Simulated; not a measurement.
# Dy3H8, a composed functional: a self-consistent calculation at fixed positions

Program: an electronic-structure code (development build), plane waves with its own PAW datasets. The cell is a crystal's, with a point defect. It was generated, and needn't be a real material.

## Input

Lengths are in Å, energies in eV and positions fractional. Keys for the starting density, mixing and convergence are left out.

```yaml
crystal:
  lattice:
    - [-2.546468, 5.107098, 2.630698]
    - [2.451904, -2.6168, 5.293335]
    - [2.606774, 2.621296, -0.075187]
  atoms:
    - { symbol: Dy, position: [0.994169, 0.972621, 0.019647] }
    - { symbol: Dy, position: [0.488444, 0.753485, 0.7403] }
    - { symbol: Dy, position: [0.494936, 0.238533, 0.24407] }
    - { symbol: H, position: [0.096079, 0.185589, 0.471591] }
    - { symbol: H, position: [0.099488, 0.652552, 0.017796] }
    - { symbol: H, position: [0.600702, 0.947797, 0.180262] }
    - { symbol: H, position: [0.66313, 0.485724, 0.726645] }
    - { symbol: H, position: [0.368912, 0.542382, 0.330771] }
    - { symbol: H, position: [0.378824, 0.064564, 0.86435] }
    - { symbol: H, position: [0.887821, 0.305087, 0.008275] }
    - { symbol: H, position: [0.908355, 0.804099, 0.628051] }
kpoints:
  mp_grid: { grid: [3, 3, 5], shift: [0.0, 0.5, 0.0] }
magnetization:
  spin_polarized: false
scf:
  occupations: { method: fermi_dirac }
  lower_state_search: "off"
hamiltonian:
  pseudopotentials: { kind: paw }
  xc: { exchange: { rpw86: 0.61, rpbe: 0.39 }, correlation: pbe }
basis:
  ecutwfc: 420
```

## Result

- Free energy: -32068.4664 eV per cell, -2915.3151 eV per atom (its zero depends on the PAW datasets)
- Energy extrapolated to zero smearing: -32067.4988 eV per cell
- Valence electrons: 68
- k-points at the start of the run: 23
- Spin: not polarised

Electrons near each atom are the smooth valence density's integral over a sphere (radii in Å: Dy 1.40, H 0.66). The spheres may overlap, only waves up to 11 Å⁻¹ are summed, and the values aren't ionic charges.

| Atom | Electrons |
|---|---|
| Dy 1 | 17.88 |
| Dy 2 | 17.86 |
| Dy 3 | 17.88 |
| H 4 | 0.64 |
| H 5 | 0.61 |
| H 6 | 0.73 |
| H 7 | 0.64 |
| H 8 | 0.67 |
| H 9 | 0.74 |
| H 10 | 0.60 |
| H 11 | 0.69 |

Long-wave Fourier components of the smooth valence density, as its integral over the cell times exp(-iG·r), in electrons:

| h k l | d, Å | Re | Im |
|---|---|---|---|
| 0 1 0 | 6.329 | 18.5 | 3.04 |
| 1 0 0 | 5.972 | -16.6 | -1.11 |
| 1 -1 0 | 4.675 | 13.3 | -2.22 |
| 1 1 0 | 4.075 | 13.5 | 2.80 |
| 0 0 1 | 3.547 | 14.2 | -1.46 |
| 1 0 1 | 3.512 | 13.6 | -0.34 |
| 1 -1 1 | 3.176 | -13.8 | -5.08 |
| 0 2 0 | 3.165 | -13.0 | 2.39 |
| 0 1 1 | 3.099 | -12.7 | -1.42 |
| 0 1 -1 | 3.090 | 38.4 | 3.12 |
| 2 0 0 | 2.986 | 38.7 | 3.68 |
| 1 1 1 | 2.975 | 37.8 | 4.18 |
| 1 -2 0 | 2.969 | 36.1 | -3.82 |
| 2 -1 0 | 2.856 | 14.6 | -1.18 |

This state isn't known to be the ground state.
